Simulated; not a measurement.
# Pd6Pb4As2, PBE: a self-consistent calculation at fixed positions

Program: an electronic-structure code (development build), plane waves with its own PAW datasets. The cell is disordered. It was generated, and needn't be a real material.

## Input

Lengths are in Å, energies in eV and positions fractional. Keys for the starting density, mixing and convergence are left out.

```yaml
crystal:
  lattice:
    - [6.181744, -0.190697, -1.190968]
    - [-0.622143, 5.414692, 0.552435]
    - [-0.031825, -0.30301, 7.086427]
  atoms:
    - { symbol: Pd, position: [0.016428, 0.454566, 0.648481] }
    - { symbol: Pd, position: [0.927521, 0.244644, 0.989681] }
    - { symbol: Pb, position: [0.245236, 0.613473, 0.354139] }
    - { symbol: Pb, position: [0.473436, 0.943129, 0.113962] }
    - { symbol: Pb, position: [0.794393, 0.866985, 0.445588] }
    - { symbol: Pb, position: [0.743689, 0.361598, 0.294087] }
    - { symbol: As, position: [0.870138, 0.778632, 0.103804] }
    - { symbol: As, position: [0.713908, 0.645266, 0.771337] }
    - { symbol: Pd, position: [0.38961, 0.368548, 0.89656] }
    - { symbol: Pd, position: [0.176054, 0.103008, 0.328269] }
    - { symbol: Pd, position: [0.608997, 0.147749, 0.667483] }
    - { symbol: Pd, position: [0.191036, 0.943377, 0.707176] }
kpoints:
  mp_grid: { grid: [3, 4, 3], shift: [0.0, 0.0, 0.0] }
magnetization:
  spin_polarized: false
scf:
  occupations: { method: fermi_dirac }
  lower_state_search: "off"
hamiltonian:
  pseudopotentials: { kind: paw }
  xc: pbe
basis:
  ecutwfc: 420
```

## Result

- Free energy: -99171.5320 eV per cell, -8264.2943 eV per atom (its zero depends on the PAW datasets)
- Energy extrapolated to zero smearing: -99171.4331 eV per cell
- Valence electrons: 194
- k-points at the start of the run: 19
- Spin: not polarised

Electrons near each atom are the smooth valence density's integral over a sphere (radii in Å: Pd 1.40, Pb 1.40, As 1.40). The spheres may overlap, only waves up to 11 Å⁻¹ are summed, and the values aren't ionic charges.

| Atom | Electrons |
|---|---|
| Pd 1 | 17.33 |
| Pd 2 | 17.24 |
| Pb 3 | 12.13 |
| Pb 4 | 12.20 |
| Pb 5 | 12.35 |
| Pb 6 | 12.25 |
| As 7 | 14.25 |
| As 8 | 14.05 |
| Pd 9 | 17.20 |
| Pd 10 | 17.33 |
| Pd 11 | 17.22 |
| Pd 12 | 17.19 |

Long-wave Fourier components of the smooth valence density, as its integral over the cell times exp(-iG·r), in electrons:

| h k l | d, Å | Re | Im |
|---|---|---|---|
| 0 0 1 | 6.958 | -0.88 | 11.9 |
| 1 0 0 | 6.109 | 16.4 | 7.95 |
| 0 1 0 | 5.405 | 8.14 | -14.0 |
| 1 0 -1 | 5.081 | -5.55 | 13.8 |
| 1 -1 0 | 4.394 | 0.23 | -12.3 |
| 0 1 1 | 4.330 | 3.97 | -18.9 |
| 1 0 1 | 4.220 | -9.55 | -0.10 |
| 0 1 -1 | 4.209 | -13.0 | 3.95 |
| 1 -1 -1 | 4.010 | 3.80 | 10.9 |
| 1 1 0 | 3.773 | -12.8 | -5.76 |
| 0 0 2 | 3.479 | -21.7 | -3.30 |
| 1 -1 1 | 3.477 | 22.2 | 0.02 |
| 1 1 -1 | 3.456 | 4.94 | 1.53 |
| 1 0 -2 | 3.297 | -9.90 | 16.2 |

This state isn't known to be the ground state.
